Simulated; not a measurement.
# NiO2Ag2, a composed functional: a self-consistent calculation at fixed positions

Program: an electronic-structure code (development build), plane waves with its own PAW datasets. The cell is a known structure type with other elements put in, then strained and with its atoms displaced. It was generated, and needn't be a real material.

## Input

Lengths are in Å, energies in eV and positions fractional. Keys for the starting density, mixing and convergence are left out.

```yaml
crystal:
  lattice:
    - [0.011162, 3.002291, 2.8e-05]
    - [4.498667, 0.016904, 0.123164]
    - [2.121109, 1.509551, -4.699651]
  atoms:
    - { symbol: Ni, position: [0.972201, 0.03058, 0.995034], spin: 2.0 }
    - { symbol: O, position: [0.396413, 0.878063, 0.253118] }
    - { symbol: O, position: [0.659041, 0.131022, 0.726908] }
    - { symbol: Ag, position: [0.362852, 0.35809, 0.270004] }
    - { symbol: Ag, position: [0.704768, 0.63785, 0.688131] }
kpoints:
  mp_grid: { grid: [4, 3, 2], shift: [0, 0, 0] }
magnetization:
  spin_polarized: true
scf:
  occupations: { method: cold, width: 0.1485 }
hamiltonian:
  pseudopotentials: { kind: paw }
  xc: { preset: r2scan0, exx: 0.158 }
basis:
  ecutwfc: 500
```

## Result

The hybrid ran on the mesh above. Its free energy and density were then corrected to a 6×4×4 mesh, by adding the change that an r2SCAN run showed between the two meshes.

- Free energy: -22184.2424 eV per cell, -4436.8485 eV per atom (its zero depends on the PAW datasets)
- Valence electrons: 68
- k-points at the start of the run: 14
- Spin: collinear, with every site's spin moment under 0.01 μB

Electrons near each atom are the smooth valence density's integral over a sphere (radii in Å: Ni 1.38, O 0.95, Ag 1.40). The spheres may overlap, only waves up to 11 Å⁻¹ are summed, and the values aren't ionic charges.

| Atom | Electrons |
|---|---|
| Ni 1 | 18.13 |
| O 2 | 5.69 |
| O 3 | 5.66 |
| Ag 4 | 18.02 |
| Ag 5 | 18.03 |

Long-wave Fourier components of the smooth valence density, as the integral over the cell of the density times exp(-iG·r), in electrons:

| h k l | d, Å | Re | Im |
|---|---|---|---|
| 0 0 1 | 4.756 | 6.90 | -0.61 |
| 0 1 0 | 4.153 | 2.86 | -3.37 |
| 0 1 1 | 3.978 | 4.34 | -4.68 |
| 1 0 1 | 2.863 | -10.7 | 4.83 |
| 1 0 0 | 2.863 | -4.18 | 5.80 |
| 0 1 -1 | 2.661 | 26.9 | -4.72 |
| 0 1 2 | 2.525 | 25.7 | 3.38 |
| 1 1 1 | 2.505 | 26.2 | -0.22 |
| 1 -1 0 | 2.488 | 24.5 | 0.78 |
| 0 0 2 | 2.378 | -12.7 | -4.88 |
| 0 2 1 | 2.247 | 37.0 | -0.76 |
| 1 1 0 | 2.245 | 4.71 | 1.13 |
| 1 -1 1 | 2.233 | 9.75 | 4.53 |
| 1 1 2 | 2.189 | 9.60 | 0.27 |

This state isn't known to be the ground state.
